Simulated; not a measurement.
# Al4C3, a composed functional: a self-consistent calculation at fixed positions

Program: an electronic-structure code (development build), plane waves with its own PAW datasets. The cell is strained, with displaced atoms. It was generated, and needn't be a real material.

## Input

Lengths are in Å, energies in eV and positions fractional. Keys for the starting density, mixing and convergence are left out.

```yaml
crystal:
  lattice:
    - [-0.054084, -1.734176, 2.696706]
    - [0.611744, -1.571794, -2.691269]
    - [8.226127, 0.184467, -0.051522]
  atoms:
    - { symbol: Al, position: [0.302234, 0.572295, 0.115385] }
    - { symbol: C, position: [0.206186, 0.423985, 0.345849] }
    - { symbol: Al, position: [0.864754, 0.73429, 0.395335] }
    - { symbol: Al, position: [0.715578, 0.425155, 0.879599] }
    - { symbol: C, position: [0.804899, 0.596, 0.644908] }
    - { symbol: C, position: [0.998196, 0.006046, 0.998432] }
    - { symbol: Al, position: [0.125525, 0.277364, 0.618205] }
kpoints:
  mp_grid: { grid: [4, 4, 1], shift: [0, 0, 0] }
magnetization:
  spin_polarized: false
scf:
  occupations: { method: gaussian, width: 0.1616 }
hamiltonian:
  pseudopotentials: { kind: paw }
  xc:
    exchange: pbe
    correlation: pbe
    exx: { coeff: 0.484, omega: 0.273 }
basis:
  ecutwfc: 420
```

## Result

The hybrid ran on the mesh above. Its free energy and density were then corrected to a 6×6×3 mesh, by adding the change that a PBE run showed between the two meshes.

- Free energy: -2906.4843 eV per cell, -415.2120 eV per atom (its zero depends on the PAW datasets)
- Valence electrons: 24
- k-points at the start of the run: 10
- Spin: not polarised

Electrons near each atom are the smooth valence density's integral over a sphere (radii in Å: Al 1.40, C 1.06). The spheres may overlap, only waves up to 11 Å⁻¹ are summed, and the values aren't ionic charges.

| Atom | Electrons |
|---|---|
| Al 1 | 2.96 |
| C 2 | 4.27 |
| Al 3 | 3.47 |
| Al 4 | 2.97 |
| C 5 | 4.37 |
| C 6 | 4.05 |
| Al 7 | 3.50 |

Long-wave Fourier components of the smooth valence density, as its integral over the cell times exp(-iG·r), in electrons:

| h k l | d, Å | Re | Im |
|---|---|---|---|
| 0 0 1 | 8.071 | -0.96 | 0.08 |
| 0 0 2 | 4.035 | 1.69 | -0.04 |
| 1 0 0 | 2.862 | 4.42 | 0.02 |
| 0 1 1 | 2.805 | 3.12 | -0.16 |
| 0 1 0 | 2.787 | -2.56 | 0.17 |
| 1 0 1 | 2.747 | -2.82 | 0.11 |
| 1 -1 0 | 2.692 | 3.48 | 0.15 |
| 0 0 3 | 2.690 | 6.72 | 0.42 |
| 1 -1 -1 | 2.661 | -2.41 | 0.17 |
| 1 0 -1 | 2.651 | 4.66 | -0.24 |
| 0 1 2 | 2.531 | 4.98 | 0.01 |
| 0 1 -1 | 2.491 | 5.33 | -0.44 |
| 1 -1 1 | 2.458 | 4.43 | 0.29 |
| 1 0 2 | 2.399 | 4.68 | 0.12 |

This state isn't known to be the ground state.
